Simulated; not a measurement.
# Hg2Ir2Cs2Se6, a composed functional: a self-consistent calculation at fixed positions

Program: an electronic-structure code (development build), plane waves with its own PAW datasets. The cell is a known structure type with other elements put in, then strained and with its atoms displaced. It was generated, and needn't be a real material.

## Input

Lengths are in Å, energies in eV and positions fractional. Keys for the starting density, mixing and convergence are left out.

```yaml
crystal:
  lattice:
    - [4.131856, 0.027755, -0.131772]
    - [2.01442, -7.550973, -0.075636]
    - [0.342365, -0.01365, -11.028522]
  atoms:
    - { symbol: Hg, position: [0.392235, 0.069316, 0.761451] }
    - { symbol: Hg, position: [0.516513, 0.934789, 0.246263] }
    - { symbol: Ir, position: [0.954857, 0.973228, 0.008497] }
    - { symbol: Ir, position: [0.994665, 0.010139, 0.471614] }
    - { symbol: Cs, position: [0.815433, 0.462599, 0.76075] }
    - { symbol: Cs, position: [0.306325, 0.506219, 0.264874] }
    - { symbol: Se, position: [0.363546, 0.229808, 0.956063] }
    - { symbol: Se, position: [0.616467, 0.78155, 0.457533] }
    - { symbol: Se, position: [0.492585, 0.760234, 0.062384] }
    - { symbol: Se, position: [0.394637, 0.209445, 0.585457] }
    - { symbol: Se, position: [0.029379, 0.890133, 0.743123] }
    - { symbol: Se, position: [0.953289, 0.085721, 0.271055] }
kpoints:
  mp_grid: { grid: [5, 3, 2], shift: [0.0, 0.0, 0.5] }
magnetization:
  spin_polarized: false
scf:
  occupations: { method: fermi_dirac, width: 0.0273 }
  lower_state_search: "off"
hamiltonian:
  pseudopotentials: { kind: paw }
  xc: { exchange: r2scan, correlation: pbesol }
basis:
  ecutwfc: 500
```

## Result

- Free energy: -95903.8772 eV per cell, -7991.9898 eV per atom (its zero depends on the PAW datasets)
- Energy extrapolated to zero smearing: -95903.8742 eV per cell
- Valence electrons: 188
- k-points at the start of the run: 15
- Spin: not polarised

Electrons near each atom are the smooth valence density's integral over a sphere (radii in Å: Hg 1.40, Ir 1.40, Cs 1.40, Se 1.40). The spheres may overlap, only waves up to 11 Å⁻¹ are summed, and the values aren't ionic charges.

| Atom | Electrons |
|---|---|
| Hg 1 | 19.11 |
| Hg 2 | 18.97 |
| Ir 3 | 15.51 |
| Ir 4 | 15.76 |
| Cs 5 | 6.72 |
| Cs 6 | 6.72 |
| Se 7 | 15.04 |
| Se 8 | 15.01 |
| Se 9 | 15.14 |
| Se 10 | 15.32 |
| Se 11 | 15.19 |
| Se 12 | 15.56 |

Long-wave Fourier components of the smooth valence density, as its integral over the cell times exp(-iG·r), in electrons:

| h k l | d, Å | Re | Im |
|---|---|---|---|
| 0 0 1 | 11.012 | 0.15 | -1.43 |
| 0 1 0 | 7.564 | 83.7 | 1.87 |
| 0 1 1 | 6.244 | 16.4 | -1.97 |
| 0 1 -1 | 6.226 | -23.6 | 4.77 |
| 0 0 2 | 5.506 | -5.25 | 1.80 |
| 0 1 2 | 4.458 | -6.10 | 7.69 |
| 0 1 -2 | 4.445 | -11.6 | 0.26 |
| 1 0 0 | 3.994 | -18.1 | -12.3 |
| 1 1 0 | 3.966 | -12.2 | -5.81 |
| 1 0 1 | 3.829 | 11.9 | -4.32 |
| 1 1 1 | 3.807 | -10.6 | -11.1 |
| 0 2 0 | 3.782 | 12.0 | 2.05 |
| 1 0 -1 | 3.684 | -22.3 | -12.3 |
| 0 0 3 | 3.671 | 9.00 | -7.37 |

This state isn't known to be the ground state.
